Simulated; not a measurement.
# FeTe6Cs2Na, r2SCAN +U: a self-consistent calculation at fixed positions

Program: an electronic-structure code (development build), plane waves with its own PAW datasets. The cell is a known structure type with other elements put in, then strained and with its atoms displaced. It was generated, and needn't be a real material.

## Input

Lengths are in Å, energies in eV and positions fractional. Keys for the starting density, mixing and convergence are left out.

```yaml
crystal:
  lattice:
    - [-0.040546, 5.177356, 5.231137]
    - [5.274087, -0.05454, 5.245131]
    - [5.295826, 5.213088, -0.076279]
  atoms:
    - { symbol: Fe, position: [0.022116, 0.994918, 0.96385] }
    - { symbol: Te, position: [0.750443, 0.230262, 0.238416] }
    - { symbol: Te, position: [0.231977, 0.762772, 0.230737] }
    - { symbol: Te, position: [0.183404, 0.759981, 0.789111] }
    - { symbol: Te, position: [0.741597, 0.248903, 0.774563] }
    - { symbol: Te, position: [0.19067, 0.237885, 0.756114] }
    - { symbol: Te, position: [0.815239, 0.733114, 0.229883] }
    - { symbol: Cs, position: [0.238744, 0.283443, 0.26231] }
    - { symbol: Cs, position: [0.738032, 0.697642, 0.784236] }
    - { symbol: Na, position: [0.51058, 0.492993, 0.470362] }
kpoints:
  mp_grid: { grid: [3, 3, 3], shift: [0.0, 0.5, 0.5] }
magnetization:
  spin_polarized: false
scf:
  occupations: { method: cold, width: 0.0358 }
  lower_state_search: "off"
hamiltonian:
  pseudopotentials: { kind: paw }
  xc: r2scan
  hubbard:
    projectors: all-electron-ortho-atomic
    sites: [{ species: Fe, l: d, u_eff: 4.95 }]
basis:
  ecutwfc: 500
```

## Result

- Free energy: -59311.2045 eV per cell, -5931.1204 eV per atom (its zero depends on the PAW datasets)
- Energy extrapolated to zero smearing: -59311.2037 eV per cell
- Valence electrons: 139
- k-points at the start of the run: 14
- Spin: not polarised

Electrons near each atom are the smooth valence density's integral over a sphere (radii in Å: Fe 1.40, Te 1.40, Cs 1.40, Na 1.40). The spheres may overlap, only waves up to 11 Å⁻¹ are summed, and the values aren't ionic charges.

| Atom | Electrons |
|---|---|
| Fe 1 | 16.78 |
| Te 2 | 14.09 |
| Te 3 | 14.14 |
| Te 4 | 14.26 |
| Te 5 | 14.14 |
| Te 6 | 14.28 |
| Te 7 | 14.13 |
| Cs 8 | 6.76 |
| Cs 9 | 6.75 |
| Na 10 | 8.55 |

Eigenvalues of the Hubbard occupation matrices (for one spin):

- Fe 1 3d: 0.38 0.46 0.89 0.93 0.96

Long-wave Fourier components of the smooth valence density, as its integral over the cell times exp(-iG·r), in electrons:

| h k l | d, Å | Re | Im |
|---|---|---|---|
| 0 0 1 | 6.134 | 17.6 | 1.29 |
| 0 1 0 | 6.101 | 6.32 | -0.15 |
| 1 0 0 | 6.078 | 23.3 | -0.42 |
| 1 1 1 | 6.016 | 21.6 | 1.54 |
| 0 1 1 | 5.305 | 36.3 | 10.1 |
| 1 1 0 | 5.275 | 37.7 | 2.39 |
| 1 0 1 | 5.222 | 35.0 | 5.16 |
| 1 0 -1 | 3.763 | 9.64 | -7.22 |
| 0 1 -1 | 3.744 | 5.72 | 0.12 |
| 1 -1 0 | 3.728 | 5.43 | -11.5 |
| 1 2 1 | 3.719 | 6.98 | -4.73 |
| 1 1 2 | 3.715 | 5.42 | 7.31 |
| 2 1 1 | 3.680 | 9.70 | 4.41 |
| 0 1 2 | 3.205 | 5.42 | 4.11 |

This state isn't known to be the ground state.
